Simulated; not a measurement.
# Si2NdCo2, PBE: a self-consistent calculation at fixed positions

Program: an electronic-structure code (development build), plane waves with its own PAW datasets. The cell matches entry 1521865 of the Crystallography Open Database, at 1.020 times its volume per atom.

## Input

Lengths are in Å, energies in eV and positions fractional. Keys for the starting density, mixing and convergence are left out.

```yaml
crystal:
  lattice:
    - [0.0, 3.985682, 0.0]
    - [3.985682, 0.0, 0.0]
    - [1.992841, 1.992841, -4.987135]
  atoms:
    - { symbol: Si, position: [0.38, 0.38, 0.24] }
    - { symbol: Si, position: [0.62, 0.62, 0.76] }
    - { symbol: Nd, position: [0.0, 0.0, 0.0] }
    - { symbol: Co, position: [0.75, 0.25, 0.5] }
    - { symbol: Co, position: [0.25, 0.75, 0.5] }
kpoints:
  mp_grid: { grid: [5, 5, 4], shift: [0.5, 0.5, 0.0] }
magnetization:
  spin_polarized: false
scf:
  occupations: { method: fermi_dirac }
  lower_state_search: "off"
hamiltonian:
  pseudopotentials: { kind: paw }
  xc: pbe
basis:
  ecutwfc: 420
```

## Result

- Free energy: -18857.0354 eV per cell, -3771.4071 eV per atom (its zero depends on the PAW datasets)
- Energy extrapolated to zero smearing: -18856.7355 eV per cell
- Valence electrons: 56
- k-points at the start of the run: 33
- Spin: not polarised

Electrons near each atom are the smooth valence density's integral over a sphere (radii in Å: Si 1.40, Nd 1.40, Co 1.39). The spheres may overlap, only waves up to 11 Å⁻¹ are summed, and the values aren't ionic charges.

| Atom | Electrons |
|---|---|
| Si 1 | 3.67 |
| Si 2 | 3.67 |
| Nd 3 | 11.57 |
| Co 4 | 16.77 |
| Co 5 | 16.77 |

Long-wave Fourier components of the smooth valence density, as its integral over the cell times exp(-iG·r), in electrons:

| h k l | d, Å | Re | Im |
|---|---|---|---|
| 0 0 1 | 4.987 | -19.6 | 0.00 |
| 0 1 0 | 3.701 | 5.68 | 0.00 |
| 1 0 0 | 3.701 | 5.68 | 0.00 |
| 0 1 1 | 3.701 | 5.68 | 0.00 |
| 1 0 1 | 3.701 | 5.68 | 0.00 |
| 1 1 1 | 2.818 | -16.7 | 0.00 |
| 1 -1 0 | 2.818 | -16.7 | 0.00 |
| 0 1 2 | 2.553 | 5.90 | 0.00 |
| 0 1 -1 | 2.553 | 5.90 | 0.00 |
| 1 0 2 | 2.553 | 5.90 | 0.00 |
| 1 0 -1 | 2.553 | 5.90 | 0.00 |
| 0 0 2 | 2.494 | 26.3 | 0.00 |
| 1 1 0 | 2.454 | 27.2 | 0.00 |
| 1 -1 1 | 2.454 | 27.2 | 0.00 |

This state isn't known to be the ground state.
